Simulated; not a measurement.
# CsS, PBE0: a self-consistent calculation at fixed positions

Program: an electronic-structure code (development build), plane waves with its own PAW datasets. The cell is a known structure type with other elements put in, then strained and with its atoms displaced. It was generated, and needn't be a real material.

## Input

Lengths are in Å, energies in eV and positions fractional. Keys for the starting density, mixing and convergence are left out.

```yaml
crystal:
  lattice:
    - [0.02809, 3.428732, 3.435165]
    - [3.439324, 0.019776, 3.44348]
    - [3.456047, 3.453769, 0.003053]
  atoms:
    - { symbol: Cs, position: [0.983137, 0.070581, 0.024621] }
    - { symbol: S, position: [0.519844, 0.479189, 0.415815] }
kpoints:
  mp_grid: { grid: [3, 3, 3], shift: [0, 0, 0] }
magnetization:
  spin_polarized: false
scf:
  occupations: { method: fermi_dirac }
hamiltonian:
  pseudopotentials: { kind: paw }
  xc: pbe0
basis:
  ecutwfc: 420
```

## Result

The hybrid ran on the mesh above. Its free energy and density were then corrected to a 5×5×5 mesh, by adding the change that a PBE run showed between the two meshes.

- Free energy: -6577.2293 eV per cell, -3288.6147 eV per atom (its zero depends on the PAW datasets)
- Valence electrons: 15
- k-points at the start of the run: 14
- Spin: not polarised

Electrons near each atom are the smooth valence density's integral over a sphere (radii in Å: Cs 1.40, S 1.32). The spheres may overlap, only waves up to 11 Å⁻¹ are summed, and the values aren't ionic charges.

| Atom | Electrons |
|---|---|
| Cs 1 | 6.71 |
| S 2 | 5.11 |

Long-wave Fourier components of the smooth valence density, as its integral over the cell times exp(-iG·r), in electrons:

| h k l | d, Å | Re | Im |
|---|---|---|---|
| 1 1 1 | 3.985 | 0.80 | -4.18 |
| 0 0 1 | 3.980 | 1.27 | -2.68 |
| 0 1 0 | 3.955 | 0.35 | -2.50 |
| 1 0 0 | 3.942 | 0.77 | 0.99 |
| 1 1 0 | 3.438 | 6.75 | -1.24 |
| 0 1 1 | 3.433 | 5.88 | 0.03 |
| 1 0 1 | 3.431 | 6.68 | 1.06 |
| 1 1 2 | 2.443 | 2.15 | 0.44 |
| 1 2 1 | 2.433 | 2.30 | -0.31 |
| 0 1 -1 | 2.430 | 2.92 | -1.03 |
| 2 1 1 | 2.427 | 2.86 | -0.05 |
| 1 0 -1 | 2.425 | 2.89 | -0.57 |
| 1 -1 0 | 2.411 | 2.95 | 0.43 |
| 1 2 2 | 2.080 | -0.01 | -1.78 |

This state isn't known to be the ground state.
